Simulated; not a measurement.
# V2F6, PBE with spin-orbit coupling: a self-consistent calculation at fixed positions

Program: an electronic-structure code (development build), plane waves with its own PAW datasets. The cell is a known structure type with other elements put in, at an estimated volume. It was generated, and needn't be a real material.

## Input

Lengths are in Å, energies in eV and positions fractional. Keys for the starting density, mixing and convergence are left out.

```yaml
crystal:
  lattice:
    - [4.907795, 0.0, 0.0]
    - [-2.453897, 4.250276, 0.0]
    - [-2.453897, 1.416759, 4.610577]
  atoms:
    - { symbol: V, position: [0.0, 0.0, 0.0], spin: 2, spin_axis: [-0.45344, 0.2618, 0.85197] }
    - { symbol: V, position: [0.5, 0.5, 0.5], spin: 2, spin_axis: [-0.45344, 0.2618, 0.85197] }
    - { symbol: F, position: [0.1027, 0.25, 0.25] }
    - { symbol: F, position: [0.75, 0.6027, 0.25] }
    - { symbol: F, position: [0.3973, 0.8973, 0.25] }
    - { symbol: F, position: [0.8973, 0.75, 0.75] }
    - { symbol: F, position: [0.25, 0.3973, 0.75] }
    - { symbol: F, position: [0.6027, 0.1027, 0.75] }
kpoints:
  mp_grid: { grid: [5, 5, 4], shift: [0.5, 0.5, 0.0] }
magnetization:
  noncollinear: true
  spin_orbit: true
scf:
  occupations: { method: fermi_dirac, width: 0.0138 }
hamiltonian:
  pseudopotentials: { kind: paw_fr }
  xc: pbe
basis:
  ecutwfc: 420
```

## Result

- Free energy: -10681.3978 eV per cell, -1335.1747 eV per atom (its zero depends on the PAW datasets)
- Energy extrapolated to zero smearing: -10681.3963 eV per cell
- Valence electrons: 68
- k-points at the start of the run: 51
- Spin: spinor wavefunctions
- Total spin moment of the cell: about (-0.1, 0.0, 4.0) μB

Electrons near each atom are the smooth valence density's integral over a sphere (radii in Å: V 1.40, F 0.96). The spheres may overlap, only waves up to 11 Å⁻¹ are summed, and the values aren't ionic charges. The spin moments are the program's own, under a smooth weight round each atom that overlaps its neighbours', so an atom can show some of a neighbour's spin and they needn't add up to the total.

| Atom | Electrons | Spin moment (x, y, z), μB |
|---|---|---|
| V 1 | 12.70 | -0.04, 0.01, 1.72 |
| V 2 | 12.70 | -0.04, 0.01, 1.72 |
| F 3 | 6.73 | -0.01, 0.00, 0.19 |
| F 4 | 6.73 | 0.00, 0.00, 0.19 |
| F 5 | 6.73 | -0.01, 0.00, 0.19 |
| F 6 | 6.73 | -0.01, 0.00, 0.19 |
| F 7 | 6.73 | 0.00, 0.00, 0.19 |
| F 8 | 6.73 | -0.01, 0.00, 0.19 |

Long-wave Fourier components of the smooth valence density, as its integral over the cell times exp(-iG·r), in electrons:

| h k l | d, Å | Re | Im |
|---|---|---|---|
| 0 1 1 | 3.621 | 20.6 | 0.00 |
| 1 0 -1 | 3.621 | 20.6 | 0.00 |
| 1 -1 0 | 3.621 | 20.6 | 0.00 |
| 1 0 1 | 2.682 | 13.1 | 0.00 |
| 0 1 -1 | 2.682 | 13.1 | 0.00 |
| 1 -1 -2 | 2.682 | 13.1 | 0.00 |
| 1 1 0 | 2.454 | -0.10 | 0.00 |
| 1 -2 -1 | 2.454 | -0.10 | 0.00 |
| 2 -1 -1 | 2.454 | -0.10 | 0.00 |
| 0 0 2 | 2.305 | -14.0 | 0.00 |
| 1 1 1 | 2.166 | -22.1 | 0.00 |
| 1 1 -1 | 2.166 | 22.1 | 0.00 |
| 1 -2 -2 | 2.166 | 22.1 | 0.00 |
| 1 -2 0 | 2.166 | -22.1 | 0.00 |

This state isn't known to be the ground state.
